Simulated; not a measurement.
# Si2Se4, r2SCAN: a self-consistent calculation at fixed positions

Program: an electronic-structure code (development build), plane waves with its own PAW datasets. The cell matches entry 2107125 of the Crystallography Open Database, at 1.013 times its volume per atom.

## Input

Lengths are in Å, energies in eV and positions fractional. Keys for the starting density, mixing and convergence are left out.

```yaml
crystal:
  lattice:
    - [0.0, 0.0, 5.876191]
    - [4.855315, -3.011912, 2.938096]
    - [4.855315, 3.011912, -2.938096]
  atoms:
    - { symbol: Si, position: [0.25, 0.0, 0.0] }
    - { symbol: Si, position: [0.75, 0.0, 0.0] }
    - { symbol: Se, position: [0.21163, 0.91179, 0.33505] }
    - { symbol: Se, position: [0.78837, 0.08821, 0.66495] }
    - { symbol: Se, position: [0.28837, 0.33505, 0.91179] }
    - { symbol: Se, position: [0.71163, 0.66495, 0.08821] }
kpoints:
  mp_grid: { grid: [4, 4, 4], shift: [0.0, 0.0, 0.0] }
magnetization:
  spin_polarized: false
scf:
  occupations: { method: fermi_dirac }
  lower_state_search: "off"
hamiltonian:
  pseudopotentials: { kind: paw }
  xc: r2scan
basis:
  ecutwfc: 500
```

## Result

- Free energy: -23193.7208 eV per cell, -3865.6201 eV per atom (its zero depends on the PAW datasets)
- Energy extrapolated to zero smearing: -23193.7208 eV per cell
- Valence electrons: 72
- k-points at the start of the run: 18
- Spin: not polarised

Electrons near each atom are the smooth valence density's integral over a sphere (radii in Å: Si 1.40, Se 1.40). The spheres may overlap, only waves up to 11 Å⁻¹ are summed, and the values aren't ionic charges.

| Atom | Electrons |
|---|---|
| Si 1 | 3.71 |
| Si 2 | 3.71 |
| Se 3 | 15.17 |
| Se 4 | 15.17 |
| Se 5 | 15.17 |
| Se 6 | 15.17 |

Long-wave Fourier components of the smooth valence density, as its integral over the cell times exp(-iG·r), in electrons:

| h k l | d, Å | Re | Im |
|---|---|---|---|
| 0 0 1 | 5.119 | 14.2 | 0.00 |
| 0 1 0 | 5.119 | 14.2 | 0.00 |
| 0 1 1 | 4.855 | 5.82 | 0.00 |
| 1 0 -2 | 3.179 | -43.9 | 0.00 |
| 1 1 1 | 3.179 | -43.9 | 0.00 |
| 1 -1 -1 | 3.179 | 43.9 | 0.00 |
| 1 2 0 | 3.179 | 43.9 | 0.00 |
| 0 1 -1 | 3.012 | -36.3 | 0.00 |
| 2 1 -1 | 2.938 | 41.6 | 0.00 |
| 0 1 2 | 2.851 | -5.40 | 0.00 |
| 0 2 1 | 2.851 | -5.40 | 0.00 |
| 1 0 1 | 2.584 | -13.0 | 0.00 |
| 1 -1 0 | 2.584 | 13.0 | 0.00 |
| 1 1 -2 | 2.584 | -13.0 | 0.00 |

This state isn't known to be the ground state.
